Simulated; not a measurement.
# IrHf, PBEsol: a self-consistent calculation at fixed positions

Program: an electronic-structure code (development build), plane waves with its own PAW datasets. The cell is a known structure type with other elements put in, at an estimated volume. It was generated, and needn't be a real material.

## Input

Lengths are in Å, energies in eV and positions fractional. Keys for the starting density, mixing and convergence are left out.

```yaml
crystal:
  lattice:
    - [3.36583107, 0.0, 0.0]
    - [0.0, 3.36583107, 0.0]
    - [0.0, 0.0, 3.36583107]
  atoms:
    - { symbol: Ir, position: [0.0, 0.0, 0.0] }
    - { symbol: Hf, position: [0.5, 0.5, 0.5] }
kpoints:
  mp_grid: { grid: [5, 5, 5], shift: [0.5, 0.5, 0.5] }
magnetization:
  spin_polarized: false
scf:
  occupations: { method: methfessel_paxton, width: 0.0375 }
  lower_state_search: "off"
hamiltonian:
  pseudopotentials: { kind: paw }
  xc: pbesol
basis:
  ecutwfc: 420
```

## Result

- Free energy: -27398.4812 eV per cell, -13699.2406 eV per atom (its zero depends on the PAW datasets)
- Energy extrapolated to zero smearing: -27398.4809 eV per cell
- Valence electrons: 43
- k-points at the start of the run: 10
- Spin: not polarised

Electrons near each atom are the smooth valence density's integral over a sphere (radii in Å: Ir 1.40, Hf 1.40). The spheres may overlap, only waves up to 11 Å⁻¹ are summed, and the values aren't ionic charges.

| Atom | Electrons |
|---|---|
| Ir 1 | 15.93 |
| Hf 2 | 23.91 |

Long-wave Fourier components of the smooth valence density, as its integral over the cell times exp(-iG·r), in electrons:

| h k l | d, Å | Re | Im |
|---|---|---|---|
| 0 0 1 | 3.366 | -7.54 | 0.00 |
| 0 1 0 | 3.366 | -7.54 | 0.00 |
| 1 0 0 | 3.366 | -7.54 | 0.00 |
| 0 1 1 | 2.380 | 22.0 | 0.00 |
| 0 1 -1 | 2.380 | 22.0 | 0.00 |
| 1 0 1 | 2.380 | 22.0 | 0.00 |
| 1 0 -1 | 2.380 | 22.0 | 0.00 |
| 1 1 0 | 2.380 | 22.0 | 0.00 |
| 1 -1 0 | 2.380 | 22.0 | 0.00 |
| 1 1 1 | 1.943 | -6.43 | 0.00 |
| 1 1 -1 | 1.943 | -6.43 | 0.00 |
| 1 -1 1 | 1.943 | -6.43 | 0.00 |
| 1 -1 -1 | 1.943 | -6.43 | 0.00 |
| 0 0 2 | 1.683 | 13.5 | 0.00 |

This state isn't known to be the ground state.
